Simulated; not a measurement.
# F4Cu4O4H4, PBE: a self-consistent calculation at fixed positions

Program: an electronic-structure code (development build), plane waves with its own PAW datasets. The cell comes from a database entry, at a slightly scaled volume.

## Input

Lengths are in Å, energies in eV and positions fractional. Keys for the starting density, mixing and convergence are left out.

```yaml
crystal:
  lattice:
    - [5.257557, 0.0, 0.0]
    - [0.0, 6.323747, 0.0]
    - [-1.958229, 0.0, 4.635785]
  atoms:
    - { symbol: F, position: [0.3721, 0.38357, 0.7381] }
    - { symbol: F, position: [0.1279, 0.88357, 0.2619] }
    - { symbol: F, position: [0.6279, 0.61643, 0.2619] }
    - { symbol: F, position: [0.8721, 0.11643, 0.7381] }
    - { symbol: Cu, position: [0.25725, 0.1225, 0.99112] }
    - { symbol: Cu, position: [0.24275, 0.6225, 0.00888] }
    - { symbol: Cu, position: [0.74275, 0.8775, 0.00888] }
    - { symbol: Cu, position: [0.75725, 0.3775, 0.99112] }
    - { symbol: O, position: [0.1611, 0.36452, 0.1783] }
    - { symbol: O, position: [0.3389, 0.86452, 0.8217] }
    - { symbol: O, position: [0.8389, 0.63548, 0.8217] }
    - { symbol: O, position: [0.6611, 0.13548, 0.1783] }
    - { symbol: H, position: [0.208722, 0.370302, 0.383113] }
    - { symbol: H, position: [0.291278, 0.870302, 0.616887] }
    - { symbol: H, position: [0.791278, 0.629698, 0.616887] }
    - { symbol: H, position: [0.708722, 0.129698, 0.383113] }
kpoints:
  mp_grid: { grid: [4, 3, 4], shift: [0.5, 0.5, 0.5] }
magnetization:
  spin_polarized: false
scf:
  occupations: { method: fermi_dirac }
  lower_state_search: "off"
hamiltonian:
  pseudopotentials: { kind: paw }
  xc: pbe
basis:
  ecutwfc: 420
```

## Result

- Free energy: -32063.3044 eV per cell, -2003.9565 eV per atom (its zero depends on the PAW datasets)
- Energy extrapolated to zero smearing: -32063.1547 eV per cell
- Valence electrons: 132
- k-points at the start of the run: 16
- Spin: not polarised

Electrons near each atom are the smooth valence density's integral over a sphere (radii in Å: F 0.96, Cu 1.40, O 0.95, H 0.66). The spheres may overlap, only waves up to 11 Å⁻¹ are summed, and the values aren't ionic charges.

| Atom | Electrons |
|---|---|
| F 1 | 6.70 |
| F 2 | 6.70 |
| F 3 | 6.70 |
| F 4 | 6.70 |
| Cu 5 | 19.02 |
| Cu 6 | 19.02 |
| Cu 7 | 19.02 |
| Cu 8 | 19.02 |
| O 9 | 5.88 |
| O 10 | 5.88 |
| O 11 | 5.88 |
| O 12 | 5.88 |
| H 13 | 1.07 |
| H 14 | 1.07 |
| H 15 | 1.07 |
| H 16 | 1.07 |

Long-wave Fourier components of the smooth valence density, as its integral over the cell times exp(-iG·r), in electrons:

| h k l | d, Å | Re | Im |
|---|---|---|---|
| 0 0 1 | 4.636 | 71.8 | 0.00 |
| 1 1 0 | 3.845 | 3.03 | 0.00 |
| 1 -1 0 | 3.845 | 3.03 | 0.00 |
| 0 1 1 | 3.739 | 3.76 | 0.00 |
| 0 1 -1 | 3.739 | -3.76 | 0.00 |
| 1 1 -1 | 3.546 | -6.32 | 0.00 |
| 1 -1 -1 | 3.546 | -6.32 | 0.00 |
| 0 2 0 | 3.162 | 1.73 | 0.00 |
| 1 2 0 | 2.648 | -24.5 | 0.00 |
| 1 -2 0 | 2.648 | 24.5 | 0.00 |
| 0 2 1 | 2.612 | 0.70 | 0.00 |
| 0 2 -1 | 2.612 | 0.70 | 0.00 |
| 2 0 -1 | 2.602 | -21.7 | 0.00 |
| 1 1 1 | 2.592 | -4.61 | 0.00 |

This state isn't known to be the ground state.
